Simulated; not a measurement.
# Rh5Sr2B4, a composed functional +U: a self-consistent calculation at fixed positions

Program: an electronic-structure code (development build), plane waves with its own PAW datasets. The cell is disordered. It was generated, and needn't be a real material.

## Input

Lengths are in Å, energies in eV and positions fractional. Keys for the starting density, mixing and convergence are left out.

```yaml
crystal:
  lattice:
    - [5.364958, -0.295242, 0.034814]
    - [-0.667916, 5.049007, 0.140337]
    - [-0.106058, 0.024986, 5.990395]
  atoms:
    - { symbol: Rh, position: [0.822818, 0.127333, 0.555214] }
    - { symbol: Rh, position: [0.419224, 0.047925, 0.034132] }
    - { symbol: Rh, position: [0.676355, 0.473816, 0.870931] }
    - { symbol: Rh, position: [0.111958, 0.356464, 0.849543] }
    - { symbol: Rh, position: [0.081541, 0.446142, 0.258733] }
    - { symbol: Sr, position: [0.896391, 0.91411, 0.128354] }
    - { symbol: Sr, position: [0.312188, 0.063791, 0.495411] }
    - { symbol: B, position: [0.825636, 0.555872, 0.528478] }
    - { symbol: B, position: [0.966537, 0.803679, 0.733485] }
    - { symbol: B, position: [0.46638, 0.63295, 0.162456] }
    - { symbol: B, position: [0.398821, 0.644346, 0.674369] }
kpoints:
  mp_grid: { grid: [4, 4, 3], shift: [0.0, 0.0, 0.0] }
magnetization:
  spin_polarized: false
scf:
  occupations: { method: tetrahedron }
  lower_state_search: "off"
hamiltonian:
  pseudopotentials: { kind: paw }
  xc: { exchange: b88, correlation: none }
  hubbard:
    projectors: all-electron-ortho-atomic
    sites: [{ species: Rh, l: d, u: 4.03, j: 0.97 }]
basis:
  ecutwfc: 420
```

## Result

- Free energy: -39374.7454 eV per cell, -3579.5223 eV per atom (its zero depends on the PAW datasets)
- Valence electrons: 117
- k-points at the start of the run: 26
- Spin: not polarised

Electrons near each atom are the smooth valence density's integral over a sphere (radii in Å: Rh 1.40, Sr 1.40, B 1.15). The spheres may overlap, only waves up to 11 Å⁻¹ are summed, and the values aren't ionic charges.

| Atom | Electrons |
|---|---|
| Rh 1 | 16.62 |
| Rh 2 | 16.37 |
| Rh 3 | 16.64 |
| Rh 4 | 16.54 |
| Rh 5 | 16.50 |
| Sr 6 | 8.48 |
| Sr 7 | 8.43 |
| B 8 | 2.73 |
| B 9 | 2.77 |
| B 10 | 2.50 |
| B 11 | 2.49 |

Eigenvalues of the Hubbard occupation matrices (for one spin):

- Rh 1 4d: 0.78 0.84 0.86 0.90 0.94
- Rh 2 4d: 0.77 0.86 0.89 0.91 0.94
- Rh 3 4d: 0.76 0.77 0.82 0.88 0.92
- Rh 4 4d: 0.76 0.82 0.83 0.87 0.94
- Rh 5 4d: 0.78 0.81 0.85 0.92 0.94

Long-wave Fourier components of the smooth valence density, as its integral over the cell times exp(-iG·r), in electrons:

| h k l | d, Å | Re | Im |
|---|---|---|---|
| 0 0 1 | 5.988 | 13.9 | 6.92 |
| 1 0 0 | 5.280 | 13.3 | 0.72 |
| 0 1 0 | 5.004 | -4.04 | -25.6 |
| 1 -1 0 | 4.022 | -9.70 | 7.69 |
| 1 0 -1 | 3.971 | -0.13 | -2.38 |
| 1 0 1 | 3.950 | -21.6 | -11.1 |
| 0 1 1 | 3.903 | -1.63 | -4.95 |
| 0 1 -1 | 3.780 | -17.2 | 8.10 |
| 1 -1 -1 | 3.386 | -0.59 | -20.2 |
| 1 1 0 | 3.337 | -16.5 | -8.16 |
| 1 -1 1 | 3.293 | 6.30 | -5.33 |
| 0 0 2 | 2.994 | 6.40 | 3.32 |
| 1 1 1 | 2.938 | -6.03 | 5.42 |
| 1 1 -1 | 2.893 | -25.0 | -16.9 |

This state isn't known to be the ground state.
